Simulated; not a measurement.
# Bi2Cd2I2Se3Ru, r2SCAN: a self-consistent calculation at fixed positions

Program: an electronic-structure code (development build), plane waves with its own PAW datasets. The cell is a crystal's, with a point defect. It was generated, and needn't be a real material.

## Input

Lengths are in Å, energies in eV and positions fractional. Keys for the starting density, mixing and convergence are left out.

```yaml
crystal:
  lattice:
    - [-0.013578, 4.203044, 0.002412]
    - [6.992496, -2.123644, -0.144577]
    - [0.374085, -0.006372, -10.261564]
  atoms:
    - { symbol: Bi, position: [0.282082, 0.498132, 0.299212] }
    - { symbol: Bi, position: [0.758501, 0.417198, 0.693651] }
    - { symbol: Cd, position: [0.902519, 0.01801, 0.481315] }
    - { symbol: Cd, position: [0.99182, 0.000114, 0.990733] }
    - { symbol: I, position: [0.415801, 0.71247, 0.902112] }
    - { symbol: I, position: [0.669343, 0.289005, 0.096617] }
    - { symbol: Se, position: [0.939942, 0.881547, 0.236087] }
    - { symbol: Ru, position: [0.082912, 0.230951, 0.746245] }
    - { symbol: Se, position: [0.2367, 0.660332, 0.53351] }
    - { symbol: Se, position: [0.73087, 0.298378, 0.448054] }
kpoints:
  mp_grid: { grid: [5, 3, 2], shift: [0.5, 0.0, 0.5] }
magnetization:
  spin_polarized: false
scf:
  occupations: { method: fermi_dirac }
  lower_state_search: "off"
hamiltonian:
  pseudopotentials: { kind: paw }
  xc: r2scan
basis:
  ecutwfc: 500
```

## Result

- Free energy: -78736.3137 eV per cell, -7873.6314 eV per atom (its zero depends on the PAW datasets)
- Energy extrapolated to zero smearing: -78736.2187 eV per cell
- Valence electrons: 168
- k-points at the start of the run: 15
- Spin: not polarised

Electrons near each atom are the smooth valence density's integral over a sphere (radii in Å: Bi 1.40, Cd 1.40, I 1.40, Se 1.40, Ru 1.40). The spheres may overlap, only waves up to 11 Å⁻¹ are summed, and the values aren't ionic charges.

| Atom | Electrons |
|---|---|
| Bi 1 | 12.60 |
| Bi 2 | 13.13 |
| Cd 3 | 18.65 |
| Cd 4 | 18.62 |
| I 5 | 15.08 |
| I 6 | 15.09 |
| Se 7 | 14.91 |
| Ru 8 | 15.24 |
| Se 9 | 14.96 |
| Se 10 | 15.20 |

Long-wave Fourier components of the smooth valence density, as its integral over the cell times exp(-iG·r), in electrons:

| h k l | d, Å | Re | Im |
|---|---|---|---|
| 0 0 1 | 10.252 | -11.2 | -3.05 |
| 0 1 0 | 6.976 | 5.37 | -14.5 |
| 0 1 1 | 5.926 | 20.1 | -2.14 |
| 0 1 -1 | 5.620 | 8.47 | 14.7 |
| 0 0 2 | 5.126 | 21.5 | 4.79 |
| 0 1 2 | 4.248 | 10.9 | 10.1 |
| 1 -1 0 | 4.031 | 7.41 | 21.8 |
| 0 1 -2 | 4.023 | 36.5 | 1.27 |
| 1 0 0 | 4.017 | 31.9 | 13.4 |
| 1 -1 -1 | 3.774 | 27.6 | -0.45 |
| 1 0 1 | 3.760 | 0.43 | -5.39 |
| 1 -1 1 | 3.730 | 6.97 | -15.5 |
| 1 0 -1 | 3.721 | -18.0 | -2.02 |
| 0 2 0 | 3.488 | -2.34 | 10.3 |

This state isn't known to be the ground state.
